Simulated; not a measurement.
# Sr2Cu3S2O2, PBE +U: a self-consistent calculation at fixed positions

Program: an electronic-structure code (development build), plane waves with its own PAW datasets. The cell matches entry 1521705 of the Crystallography Open Database, at 1.024 times its volume per atom.

## Input

Lengths are in Å, energies in eV and positions fractional. Keys for the starting density, mixing and convergence are left out.

```yaml
crystal:
  lattice:
    - [-1.97640948, 1.97640948, 9.18500992]
    - [1.97640948, -1.97640948, 9.18500992]
    - [1.97640948, 1.97640948, -9.18500992]
  atoms:
    - { symbol: Sr, position: [0.5921, 0.5921, 0.0] }
    - { symbol: Sr, position: [0.4079, 0.4079, 0.0] }
    - { symbol: Cu, position: [0.0, 0.0, 0.0] }
    - { symbol: S, position: [0.171, 0.171, 0.0] }
    - { symbol: S, position: [0.829, 0.829, 0.0] }
    - { symbol: Cu, position: [0.25, 0.75, 0.5] }
    - { symbol: Cu, position: [0.75, 0.25, 0.5] }
    - { symbol: O, position: [0.0, 0.5, 0.5] }
    - { symbol: O, position: [0.5, 0.0, 0.5] }
kpoints:
  mp_grid: { grid: [5, 5, 6], shift: [0.5, 0.5, 0.5] }
magnetization:
  spin_polarized: true
scf:
  occupations: { method: fermi_dirac, width: 0.0347 }
hamiltonian:
  pseudopotentials: { kind: paw }
  xc: pbe
  hubbard:
    projectors: all-electron-ortho-atomic
    sites: [{ species: Cu, l: d, u_eff: 3.99 }]
basis:
  ecutwfc: 420
```

## Result

- Free energy: -29908.5450 eV per cell, -3323.1717 eV per atom (its zero depends on the PAW datasets)
- Energy extrapolated to zero smearing: -29908.5415 eV per cell
- Valence electrons: 101
- k-points at the start of the run: 45
- Spin: collinear, with every site's spin moment under 0.01 μB

Electrons near each atom are the smooth valence density's integral over a sphere (radii in Å: Sr 1.40, Cu 1.40, S 1.32, O 0.95). The spheres may overlap, only waves up to 11 Å⁻¹ are summed, and the values aren't ionic charges.

| Atom | Electrons |
|---|---|
| Sr 1 | 8.10 |
| Sr 2 | 8.10 |
| Cu 3 | 18.99 |
| S 4 | 5.42 |
| S 5 | 5.42 |
| Cu 6 | 18.54 |
| Cu 7 | 18.54 |
| O 8 | 5.67 |
| O 9 | 5.67 |

Long-wave Fourier components of the smooth valence density, as its integral over the cell times exp(-iG·r), in electrons:

| h k l | d, Å | Re | Im |
|---|---|---|---|
| 1 1 -1 | 9.185 | -5.49 | 0.00 |
| 2 2 -2 | 4.593 | 48.4 | 0.00 |
| 0 1 0 | 3.864 | 9.42 | 0.00 |
| 0 1 -1 | 3.864 | 9.42 | 0.00 |
| 1 0 0 | 3.864 | 9.42 | 0.00 |
| 1 0 -1 | 3.864 | 9.42 | 0.00 |
| 1 2 -2 | 3.321 | 10.6 | 0.00 |
| 1 2 -1 | 3.321 | 10.6 | 0.00 |
| 2 1 -2 | 3.321 | 10.6 | 0.00 |
| 2 1 -1 | 3.321 | 10.6 | 0.00 |
| 3 3 -3 | 3.062 | -9.29 | 0.00 |
| 0 0 1 | 2.795 | -9.68 | 0.00 |
| 1 -1 0 | 2.795 | -9.69 | 0.00 |
| 3 2 -2 | 2.691 | 24.1 | 0.00 |

This state isn't known to be the ground state.
